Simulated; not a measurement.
# KBr6RhRb2, PBE: a self-consistent calculation at fixed positions

Program: an electronic-structure code (development build), plane waves with its own PAW datasets. The cell is a known structure type with other elements put in, then strained and with its atoms displaced. It was generated, and needn't be a real material.

## Input

Lengths are in Å, energies in eV and positions fractional. Keys for the starting density, mixing and convergence are left out.

```yaml
crystal:
  lattice:
    - [0.012913, 5.28293, 5.155808]
    - [5.263141, 0.021363, 5.147358]
    - [5.259207, 5.270545, 0.025297]
  atoms:
    - { symbol: K, position: [0.496643, 0.506991, 0.495472] }
    - { symbol: Br, position: [0.777137, 0.228464, 0.215709] }
    - { symbol: Br, position: [0.223476, 0.786116, 0.220188] }
    - { symbol: Br, position: [0.213716, 0.773993, 0.783143] }
    - { symbol: Br, position: [0.781313, 0.221577, 0.769226] }
    - { symbol: Br, position: [0.221631, 0.219995, 0.786274] }
    - { symbol: Br, position: [0.770778, 0.769954, 0.227585] }
    - { symbol: Rh, position: [0.004099, 0.001299, 0.995263] }
    - { symbol: Rb, position: [0.251793, 0.251227, 0.238785] }
    - { symbol: Rb, position: [0.753228, 0.76371, 0.731772] }
kpoints:
  mp_grid: { grid: [3, 3, 3], shift: [0.5, 0.5, 0.0] }
magnetization:
  spin_polarized: false
scf:
  occupations: { method: fermi_dirac }
  lower_state_search: "off"
hamiltonian:
  pseudopotentials: { kind: paw }
  xc: pbe
basis:
  ecutwfc: 420
```

## Result

- Free energy: -31184.6359 eV per cell, -3118.4636 eV per atom (its zero depends on the PAW datasets)
- Energy extrapolated to zero smearing: -31184.6359 eV per cell
- Valence electrons: 86
- k-points at the start of the run: 14
- Spin: not polarised

Electrons near each atom are the smooth valence density's integral over a sphere (radii in Å: K 1.40, Br 1.40, Rh 1.40, Rb 1.40). The spheres may overlap, only waves up to 11 Å⁻¹ are summed, and the values aren't ionic charges.

| Atom | Electrons |
|---|---|
| K 1 | 7.98 |
| Br 2 | 6.24 |
| Br 3 | 6.25 |
| Br 4 | 6.27 |
| Br 5 | 6.23 |
| Br 6 | 6.34 |
| Br 7 | 6.23 |
| Rh 8 | 16.92 |
| Rb 9 | 7.44 |
| Rb 10 | 7.44 |

Long-wave Fourier components of the smooth valence density, as its integral over the cell times exp(-iG·r), in electrons:

| h k l | d, Å | Re | Im |
|---|---|---|---|
| 1 1 1 | 6.049 | 11.8 | -0.05 |
| 1 0 0 | 6.029 | 13.5 | -0.44 |
| 0 1 0 | 6.016 | 13.6 | 0.18 |
| 0 0 1 | 6.010 | 13.3 | 0.16 |
| 1 0 1 | 5.266 | 19.3 | -0.66 |
| 0 1 1 | 5.255 | 19.3 | -0.40 |
| 1 1 0 | 5.139 | 19.0 | -0.57 |
| 1 1 2 | 3.723 | 21.4 | 1.14 |
| 1 -1 0 | 3.716 | 21.7 | 0.10 |
| 2 1 1 | 3.690 | 21.2 | 0.23 |
| 1 2 1 | 3.680 | 21.2 | -1.25 |
| 1 0 -1 | 3.668 | 21.5 | -2.90 |
| 0 1 -1 | 3.666 | 21.3 | -2.56 |
| 2 1 2 | 3.176 | 4.70 | -0.27 |

This state isn't known to be the ground state.
